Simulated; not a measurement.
# F6PdO2, PBE: a self-consistent calculation at fixed positions

Program: an electronic-structure code (development build), plane waves with its own PAW datasets. The cell is a known structure type with other elements put in, at an estimated volume. It was generated, and needn't be a real material.

## Input

Lengths are in Å, energies in eV and positions fractional. Keys for the starting density, mixing and convergence are left out.

```yaml
crystal:
  lattice:
    - [4.914458, 0.0, 0.0]
    - [-1.032986, 4.829974, 0.0]
    - [-0.06009, -1.013896, 4.878129]
  atoms:
    - { symbol: F, position: [0.0836, 0.7671, 0.6794] }
    - { symbol: F, position: [0.9164, 0.2329, 0.3206] }
    - { symbol: F, position: [0.3057, 0.9531, 0.2026] }
    - { symbol: F, position: [0.6943, 0.0469, 0.7974] }
    - { symbol: Pd, position: [0.0, 0.0, 0.0] }
    - { symbol: O, position: [0.5392, 0.4276, 0.5536] }
    - { symbol: O, position: [0.4608, 0.5724, 0.4464] }
    - { symbol: F, position: [0.2282, 0.3219, 0.9101] }
    - { symbol: F, position: [0.7718, 0.6781, 0.0899] }
kpoints:
  mp_grid: { grid: [4, 4, 4], shift: [0.0, 0.5, 0.5] }
magnetization:
  spin_polarized: false
scf:
  occupations: { method: gaussian, width: 0.0397 }
  lower_state_search: "off"
hamiltonian:
  pseudopotentials: { kind: paw }
  xc: pbe
basis:
  ecutwfc: 420
```

## Result

- Free energy: -12942.7758 eV per cell, -1438.0862 eV per atom (its zero depends on the PAW datasets)
- Energy extrapolated to zero smearing: -12942.7710 eV per cell
- Valence electrons: 72
- k-points at the start of the run: 32
- Spin: not polarised

Electrons near each atom are the smooth valence density's integral over a sphere (radii in Å: F 0.96, Pd 1.40, O 0.95). The spheres may overlap, only waves up to 11 Å⁻¹ are summed, and the values aren't ionic charges.

| Atom | Electrons |
|---|---|
| F 1 | 6.63 |
| F 2 | 6.63 |
| F 3 | 6.64 |
| F 4 | 6.64 |
| Pd 5 | 18.40 |
| O 6 | 6.13 |
| O 7 | 6.13 |
| F 8 | 6.63 |
| F 9 | 6.63 |

Long-wave Fourier components of the smooth valence density, as its integral over the cell times exp(-iG·r), in electrons:

| h k l | d, Å | Re | Im |
|---|---|---|---|
| 0 0 1 | 4.878 | 14.1 | 0.00 |
| 1 0 0 | 4.798 | 13.2 | 0.00 |
| 0 1 0 | 4.729 | 13.5 | 0.00 |
| 0 1 -1 | 3.804 | 19.5 | 0.00 |
| 1 -1 0 | 3.803 | 17.9 | 0.00 |
| 1 0 -1 | 3.520 | 16.2 | 0.00 |
| 1 0 1 | 3.330 | 16.1 | 0.00 |
| 1 -1 1 | 3.190 | 12.7 | 0.00 |
| 0 1 1 | 3.095 | 16.7 | 0.00 |
| 1 1 0 | 3.055 | 14.9 | 0.00 |
| 1 -1 -1 | 2.839 | 13.2 | 0.00 |
| 1 1 -1 | 2.808 | 12.0 | 0.00 |
| 0 0 2 | 2.439 | 5.03 | 0.00 |
| 1 1 1 | 2.414 | -25.0 | 0.00 |

This state isn't known to be the ground state.
